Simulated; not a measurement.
# Cl6K2Ti, PBE +U: a self-consistent calculation at fixed positions

Program: an electronic-structure code (development build), plane waves with its own PAW datasets. The cell is a slab in vacuum. It was generated, and needn't be a real material.

## Input

Lengths are in Å, energies in eV and positions fractional. Keys for the starting density, mixing and convergence are left out.

```yaml
crystal:
  lattice:
    - [6.967301, 0.0, 0.0]
    - [3.445876, 6.017501, 0.0]
    - [0.0, 0.0, 15.175415]
  atoms:
    - { symbol: Cl, position: [0.456595, 0.471611, 0.250265] }
    - { symbol: Cl, position: [0.813851, 0.258185, 0.036786] }
    - { symbol: Cl, position: [0.77721, 0.778403, 0.042477] }
    - { symbol: Cl, position: [0.486733, 0.912601, 0.233827] }
    - { symbol: Cl, position: [0.313886, 0.739286, 0.036927] }
    - { symbol: Cl, position: [0.987064, 0.455147, 0.224539] }
    - { symbol: K, position: [0.328141, 0.278642, 0.027745] }
    - { symbol: K, position: [0.995819, 0.961226, 0.232045] }
    - { symbol: Ti, position: [0.285341, 0.30235, 0.326184] }
kpoints:
  mp_grid: { grid: [3, 3, 1], shift: [0.5, 0.5, 0.0] }
magnetization:
  spin_polarized: true
scf:
  occupations: { method: fermi_dirac }
hamiltonian:
  pseudopotentials: { kind: paw }
  xc: pbe
  hubbard:
    projectors: all-electron-ortho-atomic
    sites: [{ species: Ti, l: d, u_eff: 2.84 }]
basis:
  ecutwfc: 420
```

## Result

- Free energy: -12058.5547 eV per cell, -1339.8394 eV per atom (its zero depends on the PAW datasets)
- Energy extrapolated to zero smearing: -12058.4772 eV per cell
- Valence electrons: 72
- k-points at the start of the run: 5
- Spin: collinear
- Total spin moment of the cell: about 0.1 μB

Electrons near each atom are the smooth valence density's integral over a sphere (radii in Å: Cl 1.28, K 1.40, Ti 1.40). The spheres may overlap, only waves up to 11 Å⁻¹ are summed, and the values aren't ionic charges. The spin moments are the program's own, from other spheres that don't overlap.

| Atom | Electrons | Spin moment, μB |
|---|---|---|
| Cl 1 | 6.19 | -0.04 |
| Cl 2 | 6.00 | -0.46 |
| Cl 3 | 5.98 | -0.54 |
| Cl 4 | 6.13 | -0.05 |
| Cl 5 | 6.00 | -0.46 |
| Cl 6 | 6.18 | -0.05 |
| K 7 | 7.78 | 0.00 |
| K 8 | 7.78 | 0.00 |
| Ti 9 | 10.60 | 1.28 |

Eigenvalues of the Hubbard occupation matrices (spin up; spin down):

- Ti 9 3d: 0.07 0.12 0.19 0.73 0.97; 0.04 0.06 0.06 0.10 0.15

Long-wave Fourier components of the smooth valence density, as its integral over the cell times exp(-iG·r), in electrons:

| h k l | d, Å | Re | Im |
|---|---|---|---|
| 0 0 1 | 15.175 | 26.3 | -45.8 |
| 0 0 2 | 7.588 | -8.41 | -8.05 |
| 1 0 0 | 6.046 | -3.18 | -11.8 |
| 0 1 0 | 6.018 | -3.61 | -8.56 |
| 1 1 0 | 6.013 | -6.80 | 6.12 |
| 1 0 1 | 5.617 | -9.78 | 4.63 |
| 1 0 -1 | 5.617 | 9.48 | 2.82 |
| 0 1 1 | 5.594 | -4.88 | 5.33 |
| 0 1 -1 | 5.594 | 6.94 | 0.68 |
| 1 1 1 | 5.590 | 6.80 | 4.67 |
| 1 1 -1 | 5.590 | -0.86 | -6.21 |
| 0 0 3 | 5.059 | 21.5 | 9.52 |
| 1 0 2 | 4.729 | 5.79 | 2.38 |
| 1 0 -2 | 4.729 | -10.1 | 8.91 |

This state isn't known to be the ground state.
